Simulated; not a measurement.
# Fe2Sb2, PBEsol: a self-consistent calculation at fixed positions

Program: an electronic-structure code (development build), plane waves with its own PAW datasets. The cell is a known structure type with other elements put in, at an estimated volume. It was generated, and needn't be a real material.

## Input

Lengths are in Å, energies in eV and positions fractional. Keys for the starting density, mixing and convergence are left out.

```yaml
crystal:
  lattice:
    - [2.84737778, 2.84737778, 0.0]
    - [-2.84737778, 2.84737778, 0.0]
    - [0.0, 0.0, 5.69475556]
  atoms:
    - { symbol: Fe, position: [0.0, 0.0, 0.0], spin: 5.0 }
    - { symbol: Fe, position: [0.5, 0.5, 0.5], spin: -5.0 }
    - { symbol: Sb, position: [0.0, 0.0, 0.5] }
    - { symbol: Sb, position: [0.5, 0.5, 0.0] }
kpoints:
  mp_grid: { grid: [5, 5, 3], shift: [0.5, 0.5, 0.5] }
magnetization:
  spin_polarized: true
scf:
  occupations: { method: fermi_dirac }
hamiltonian:
  pseudopotentials: { kind: paw }
  xc: pbesol
basis:
  ecutwfc: 420
```

## Result

- Free energy: -21711.4031 eV per cell, -5427.8508 eV per atom (its zero depends on the PAW datasets)
- Energy extrapolated to zero smearing: -21711.2984 eV per cell
- Valence electrons: 62
- k-points at the start of the run: 12
- Spin: collinear
- Total spin moment of the cell: about 0.0 μB

Electrons near each atom are the smooth valence density's integral over a sphere (radii in Å: Fe 1.40, Sb 1.40). The spheres may overlap, only waves up to 11 Å⁻¹ are summed, and the values aren't ionic charges. The spin moments are the program's own, from other spheres that don't overlap.

| Atom | Electrons | Spin moment, μB |
|---|---|---|
| Fe 1 | 15.13 | 2.96 |
| Fe 2 | 15.13 | -2.96 |
| Sb 3 | 13.03 | -0.01 |
| Sb 4 | 13.03 | 0.01 |

Long-wave Fourier components of the smooth valence density, as its integral over the cell times exp(-iG·r), in electrons:

| h k l | d, Å | Re | Im |
|---|---|---|---|
| 0 1 1 | 3.288 | 4.81 | 0.00 |
| 0 1 -1 | 3.288 | 4.81 | 0.00 |
| 1 0 1 | 3.288 | 4.81 | 0.00 |
| 1 0 -1 | 3.288 | 4.81 | 0.00 |
| 0 0 2 | 2.847 | 38.8 | 0.00 |
| 1 1 0 | 2.847 | 38.9 | 0.00 |
| 1 -1 0 | 2.847 | 38.9 | 0.00 |
| 0 2 0 | 2.013 | 28.7 | 0.00 |
| 1 1 2 | 2.013 | 28.7 | 0.00 |
| 1 1 -2 | 2.013 | 28.7 | 0.00 |
| 1 -1 2 | 2.013 | 28.7 | 0.00 |
| 1 -1 -2 | 2.013 | 28.7 | 0.00 |
| 2 0 0 | 2.013 | 28.7 | 0.00 |
| 0 1 3 | 1.717 | 4.68 | 0.00 |

This state isn't known to be the ground state.
